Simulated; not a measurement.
# Ag2Er, r2SCAN: a self-consistent calculation at fixed positions

Program: an electronic-structure code (development build), plane waves with its own PAW datasets. The cell is a known structure type with other elements put in, at an estimated volume. It was generated, and needn't be a real material.

## Input

Lengths are in Å, energies in eV and positions fractional. Keys for the starting density, mixing and convergence are left out.

```yaml
crystal:
  lattice:
    - [0.0, 3.21127234, 3.21127234]
    - [3.21127234, 0.0, 3.21127234]
    - [3.21127234, 3.21127234, 0.0]
  atoms:
    - { symbol: Ag, position: [0.25, 0.25, 0.25] }
    - { symbol: Ag, position: [0.75, 0.75, 0.75] }
    - { symbol: Er, position: [0.0, 0.0, 0.0] }
kpoints:
  mp_grid: { grid: [5, 5, 5], shift: [0.0, 0.0, 0.0] }
magnetization:
  spin_polarized: false
scf:
  occupations: { method: fermi_dirac }
  lower_state_search: standard
hamiltonian:
  pseudopotentials: { kind: paw }
  xc: r2scan
basis:
  ecutwfc: 500
```

## Result

- Free energy: -27303.5852 eV per cell, -9101.1951 eV per atom (its zero depends on the PAW datasets)
- Energy extrapolated to zero smearing: -27303.3842 eV per cell
- Valence electrons: 60
- k-points at the start of the run: 63 (the crystal's symmetry wasn't imposed)
- Spin: not polarised

Electrons near each atom are the smooth valence density's integral over a sphere (radii in Å: Ag 1.40, Er 1.40). The spheres may overlap, only waves up to 11 Å⁻¹ are summed, and the values aren't ionic charges.

| Atom | Electrons |
|---|---|
| Ag 1 | 18.22 |
| Ag 2 | 18.22 |
| Er 3 | 20.19 |

Long-wave Fourier components of the smooth valence density, as its integral over the cell times exp(-iG·r), in electrons:

| h k l | d, Å | Re | Im |
|---|---|---|---|
| 1 1 1 | 3.708 | 16.3 | 0.00 |
| 0 0 1 | 3.708 | 16.3 | 0.00 |
| 0 1 0 | 3.708 | 16.3 | 0.00 |
| 1 0 0 | 3.708 | 16.3 | 0.00 |
| 0 1 1 | 3.211 | -11.3 | 0.00 |
| 1 0 1 | 3.211 | -11.3 | 0.00 |
| 1 1 0 | 3.211 | -11.3 | 0.00 |
| 0 1 -1 | 2.271 | 31.3 | 0.00 |
| 1 0 -1 | 2.271 | 31.3 | 0.00 |
| 1 1 2 | 2.271 | 31.3 | 0.00 |
| 1 2 1 | 2.271 | 31.3 | 0.00 |
| 1 -1 0 | 2.271 | 31.3 | 0.00 |
| 2 1 1 | 2.271 | 31.3 | 0.00 |
| 0 2 1 | 1.937 | 9.85 | 0.00 |

This state isn't known to be the ground state.
